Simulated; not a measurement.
# Se9Ti9, PBE: a self-consistent calculation at fixed positions

Program: an electronic-structure code (development build), plane waves with its own PAW datasets. The cell is a slab in vacuum. It was generated, and needn't be a real material.

## Input

Lengths are in Å, energies in eV and positions fractional. Keys for the starting density, mixing and convergence are left out.

```yaml
crystal:
  lattice:
    - [3.409842, 0.0, 0.0]
    - [0.010799, -3.42426, 0.0]
    - [0.0, 0.0, 46.66125833]
  atoms:
    - { symbol: Se, position: [0.989323, 0.07623, 0.2220491] }
    - { symbol: Se, position: [0.066641, 0.033908, 0.29528973] }
    - { symbol: Se, position: [0.094323, 0.049277, 0.37069389] }
    - { symbol: Se, position: [0.026657, 0.106193, 0.44297344] }
    - { symbol: Se, position: [0.055286, 0.134975, 0.51899436] }
    - { symbol: Se, position: [0.055645, 0.109394, 0.59333628] }
    - { symbol: Se, position: [0.0791, 0.131834, 0.66930217] }
    - { symbol: Se, position: [0.063592, 0.154295, 0.73904281] }
    - { symbol: Se, position: [0.066762, 0.176431, 0.81783603] }
    - { symbol: Ti, position: [0.540604, 0.480631, 0.18216397] }
    - { symbol: Ti, position: [0.504013, 0.574385, 0.25584565] }
    - { symbol: Ti, position: [0.526365, 0.584975, 0.32998257] }
    - { symbol: Ti, position: [0.544262, 0.582522, 0.40708081] }
    - { symbol: Ti, position: [0.565021, 0.57361, 0.47867971] }
    - { symbol: Ti, position: [0.585663, 0.614145, 0.55340677] }
    - { symbol: Ti, position: [0.540313, 0.637745, 0.6287142] }
    - { symbol: Ti, position: [0.552758, 0.665251, 0.70533413] }
    - { symbol: Ti, position: [0.587087, 0.654229, 0.77708655] }
kpoints:
  mp_grid: { grid: [5, 5, 1], shift: [0.5, 0.5, 0.0] }
magnetization:
  spin_polarized: false
scf:
  occupations: { method: fermi_dirac, width: 0.0829 }
  lower_state_search: "off"
hamiltonian:
  pseudopotentials: { kind: paw }
  xc: pbe
efield:
  axis: 3
  dipole_correction: true
basis:
  ecutwfc: 420
```

## Result

- Free energy: -71727.2331 eV per cell, -3984.8463 eV per atom (its zero depends on the PAW datasets)
- Energy extrapolated to zero smearing: -71726.9970 eV per cell
- Valence electrons: 252
- k-points at the start of the run: 13
- Spin: not polarised

Electrons near each atom are the smooth valence density's integral over a sphere (radii in Å: Se 1.40, Ti 1.40). The spheres may overlap, only waves up to 11 Å⁻¹ are summed, and the values aren't ionic charges.

| Atom | Electrons |
|---|---|
| Se 1 | 15.00 |
| Se 2 | 15.02 |
| Se 3 | 14.99 |
| Se 4 | 15.04 |
| Se 5 | 15.02 |
| Se 6 | 15.00 |
| Se 7 | 14.99 |
| Se 8 | 15.04 |
| Se 9 | 14.71 |
| Ti 10 | 10.42 |
| Ti 11 | 10.53 |
| Ti 12 | 10.53 |
| Ti 13 | 10.53 |
| Ti 14 | 10.52 |
| Ti 15 | 10.51 |
| Ti 16 | 10.48 |
| Ti 17 | 10.55 |
| Ti 18 | 10.43 |

Long-wave Fourier components of the smooth valence density, as its integral over the cell times exp(-iG·r), in electrons:

| h k l | d, Å | Re | Im |
|---|---|---|---|
| 0 0 1 | 46.661 | -103 | 1.28 |
| 0 0 2 | 23.331 | -52.5 | 1.72 |
| 0 0 3 | 15.554 | -0.79 | -0.59 |
| 0 0 4 | 11.665 | 25.9 | 0.63 |
| 0 0 5 | 9.332 | 19.1 | -3.15 |
| 0 0 6 | 7.777 | -1.06 | -2.87 |
| 0 0 7 | 6.666 | -7.68 | 3.79 |
| 0 0 8 | 5.833 | -14.6 | 5.32 |
| 0 0 9 | 5.185 | -4.14 | 1.20 |
| 0 0 10 | 4.666 | 9.49 | -10.1 |
| 0 0 11 | 4.242 | 9.81 | -2.64 |
| 0 0 12 | 3.888 | 0.60 | 0.25 |
| 0 0 13 | 3.589 | 2.11 | 28.3 |
| 0 1 0 | 3.424 | 23.6 | -25.0 |

This state isn't known to be the ground state.
